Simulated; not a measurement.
# Al4P4LuNaS2, a composed functional: a self-consistent calculation at fixed positions

Program: an electronic-structure code (development build), plane waves with its own PAW datasets. The cell is a stack of two films. It was generated, and needn't be a real material.

## Input

Lengths are in Å, energies in eV and positions fractional. Keys for the starting density, mixing and convergence are left out.

```yaml
crystal:
  lattice:
    - [3.830843, 0.010701, 0.005052]
    - [-1.906154, 3.311335, 0.007817]
    - [0.025756, 0.060881, 19.452399]
  atoms:
    - { symbol: Al, position: [0.147052, 0.97903, 0.057072] }
    - { symbol: Al, position: [0.806346, 0.338165, 0.220434] }
    - { symbol: Al, position: [0.448292, 0.654119, 0.366766] }
    - { symbol: Al, position: [0.159334, 0.996186, 0.526774] }
    - { symbol: P, position: [0.834456, 0.377615, 0.095295] }
    - { symbol: P, position: [0.498747, 0.665155, 0.260601] }
    - { symbol: P, position: [0.122832, 0.96788, 0.413837] }
    - { symbol: P, position: [0.803555, 0.306334, 0.573948] }
    - { symbol: Lu, position: [0.592129, 0.225502, 0.74898] }
    - { symbol: Na, position: [0.916777, 0.836735, 0.930537] }
    - { symbol: S, position: [0.217877, 0.464461, 0.825338] }
    - { symbol: S, position: [0.918125, 0.892864, 0.681943] }
kpoints:
  mp_grid: { grid: [5, 5, 1], shift: [0.5, 0.5, 0.5] }
magnetization:
  spin_polarized: false
scf:
  occupations: { method: fermi_dirac, width: 0.0542 }
  lower_state_search: "off"
hamiltonian:
  pseudopotentials: { kind: paw }
  xc: { exchange: r2scan, correlation: pbesol }
basis:
  ecutwfc: 500
```

## Result

- Free energy: -23288.9442 eV per cell, -1940.7453 eV per atom (its zero depends on the PAW datasets)
- Energy extrapolated to zero smearing: -23288.9047 eV per cell
- Valence electrons: 78
- k-points at the start of the run: 13
- Spin: not polarised

Electrons near each atom are the smooth valence density's integral over a sphere (radii in Å: Al 1.40, P 1.39, Lu 1.40, Na 1.40, S 1.32). The spheres may overlap, only waves up to 11 Å⁻¹ are summed, and the values aren't ionic charges.

| Atom | Electrons |
|---|---|
| Al 1 | 2.35 |
| Al 2 | 2.31 |
| Al 3 | 2.57 |
| Al 4 | 2.41 |
| P 5 | 4.83 |
| P 6 | 5.04 |
| P 7 | 4.88 |
| P 8 | 4.55 |
| Lu 9 | 23.02 |
| Na 10 | 8.29 |
| S 11 | 5.50 |
| S 12 | 5.52 |

Long-wave Fourier components of the smooth valence density, as its integral over the cell times exp(-iG·r), in electrons:

| h k l | d, Å | Re | Im |
|---|---|---|---|
| 0 0 1 | 19.452 | 1.75 | 25.6 |
| 0 0 2 | 9.726 | -21.5 | 2.45 |
| 0 0 3 | 6.484 | 1.47 | -17.3 |
| 0 0 4 | 4.863 | 16.6 | 2.71 |
| 0 0 5 | 3.890 | -4.12 | 18.6 |
| 1 0 0 | 3.325 | -4.22 | 13.4 |
| 0 1 0 | 3.317 | 5.05 | -11.8 |
| 1 -1 0 | 3.309 | -4.54 | -15.4 |
| 1 0 1 | 3.281 | -5.91 | -5.87 |
| 1 0 -1 | 3.275 | 14.5 | 10.7 |
| 0 1 1 | 3.273 | 14.8 | 8.79 |
| 0 1 -1 | 3.266 | -17.7 | -0.94 |
| 1 -1 -1 | 3.263 | -10.3 | 6.92 |
| 1 -1 1 | 3.262 | 16.4 | -8.52 |

This state isn't known to be the ground state.
